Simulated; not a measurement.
# Cu4Ni4Sb8, revPBE: a self-consistent calculation at fixed positions

Program: an electronic-structure code (development build), plane waves with its own PAW datasets. The cell is a slab in vacuum. It was generated, and needn't be a real material.

## Input

Lengths are in Å, energies in eV and positions fractional. Keys for the starting density, mixing and convergence are left out.

```yaml
crystal:
  lattice:
    - [3.951345, 0.0, 0.0]
    - [-0.000994, 8.483594, 0.0]
    - [0.0, 0.0, 23.45756626]
  atoms:
    - { symbol: Cu, position: [0.813738, 0.846244, 0.37421005], spin: 1.0 }
    - { symbol: Cu, position: [0.230083, 0.512884, 0.45932014], spin: 1.0 }
    - { symbol: Cu, position: [0.760915, 0.185886, 0.5521363], spin: 1.0 }
    - { symbol: Cu, position: [0.26767, 0.861642, 0.63764357], spin: 1.0 }
    - { symbol: Ni, position: [0.245791, 0.331615, 0.37721896], spin: 2.0 }
    - { symbol: Ni, position: [0.769329, 0.016692, 0.45340454], spin: 2.0 }
    - { symbol: Ni, position: [0.249258, 0.705685, 0.54737997], spin: 2.0 }
    - { symbol: Ni, position: [0.70604, 0.381707, 0.62871547], spin: 2.0 }
    - { symbol: Sb, position: [0.751266, 0.143974, 0.36235643], spin: 0.0 }
    - { symbol: Sb, position: [0.238962, 0.83115, 0.44863476], spin: 0.0 }
    - { symbol: Sb, position: [0.80563, 0.50148, 0.5359298], spin: 0.0 }
    - { symbol: Sb, position: [0.245384, 0.169279, 0.62640231], spin: 0.0 }
    - { symbol: Sb, position: [0.76569, 0.546091, 0.37614038], spin: 0.0 }
    - { symbol: Sb, position: [0.251232, 0.194164, 0.46585259], spin: 0.0 }
    - { symbol: Sb, position: [0.697903, 0.869115, 0.56027361], spin: 0.0 }
    - { symbol: Sb, position: [0.285482, 0.5645, 0.63497357], spin: 0.0 }
kpoints:
  mp_grid: { grid: [5, 2, 1], shift: [0.5, 0.5, 0.0] }
magnetization:
  spin_polarized: true
scf:
  occupations: { method: cold, width: 0.02 }
hamiltonian:
  pseudopotentials: { kind: paw }
  xc: revpbe
efield:
  axis: 3
  dipole_correction: true
  amplitude: 0.012
basis:
  ecutwfc: 420
```

## Result

- Free energy: -101811.0541 eV per cell, -6363.1909 eV per atom (its zero depends on the PAW datasets)
- Energy extrapolated to zero smearing: -101811.0544 eV per cell
- Valence electrons: 268
- k-points at the start of the run: 5
- Spin: collinear, with every site's spin moment under 0.01 μB

Electrons near each atom are the smooth valence density's integral over a sphere (radii in Å: Cu 1.40, Ni 1.38, Sb 1.40). The spheres may overlap, only waves up to 11 Å⁻¹ are summed, and the values aren't ionic charges.

| Atom | Electrons |
|---|---|
| Cu 1 | 18.68 |
| Cu 2 | 18.73 |
| Cu 3 | 18.67 |
| Cu 4 | 18.55 |
| Ni 5 | 17.84 |
| Ni 6 | 18.21 |
| Ni 7 | 18.34 |
| Ni 8 | 17.94 |
| Sb 9 | 13.26 |
| Sb 10 | 13.31 |
| Sb 11 | 13.28 |
| Sb 12 | 13.15 |
| Sb 13 | 13.09 |
| Sb 14 | 13.27 |
| Sb 15 | 13.30 |
| Sb 16 | 13.35 |

Long-wave Fourier components of the smooth valence density, as the integral over the cell of the density times exp(-iG·r), in electrons:

| h k l | d, Å | Re | Im |
|---|---|---|---|
| 0 0 1 | 23.458 | -218 | 3.75 |
| 0 0 2 | 11.729 | 101 | -3.71 |
| 0 1 0 | 8.484 | -1.27 | -2.55 |
| 0 1 1 | 7.978 | -5.11 | -5.40 |
| 0 1 -1 | 7.978 | 5.33 | 6.19 |
| 0 0 3 | 7.819 | 15.5 | -0.31 |
| 0 1 2 | 6.874 | 9.01 | 12.6 |
| 0 1 -2 | 6.874 | -4.00 | -3.84 |
| 0 0 4 | 5.864 | -70.4 | 4.66 |
| 0 1 3 | 5.750 | -8.25 | -15.0 |
| 0 1 -3 | 5.750 | -0.62 | -1.23 |
| 0 1 4 | 4.824 | 4.64 | 12.0 |
| 0 1 -4 | 4.824 | 2.55 | 3.34 |
| 0 0 5 | 4.691 | 53.1 | -5.27 |

This state isn't known to be the ground state.
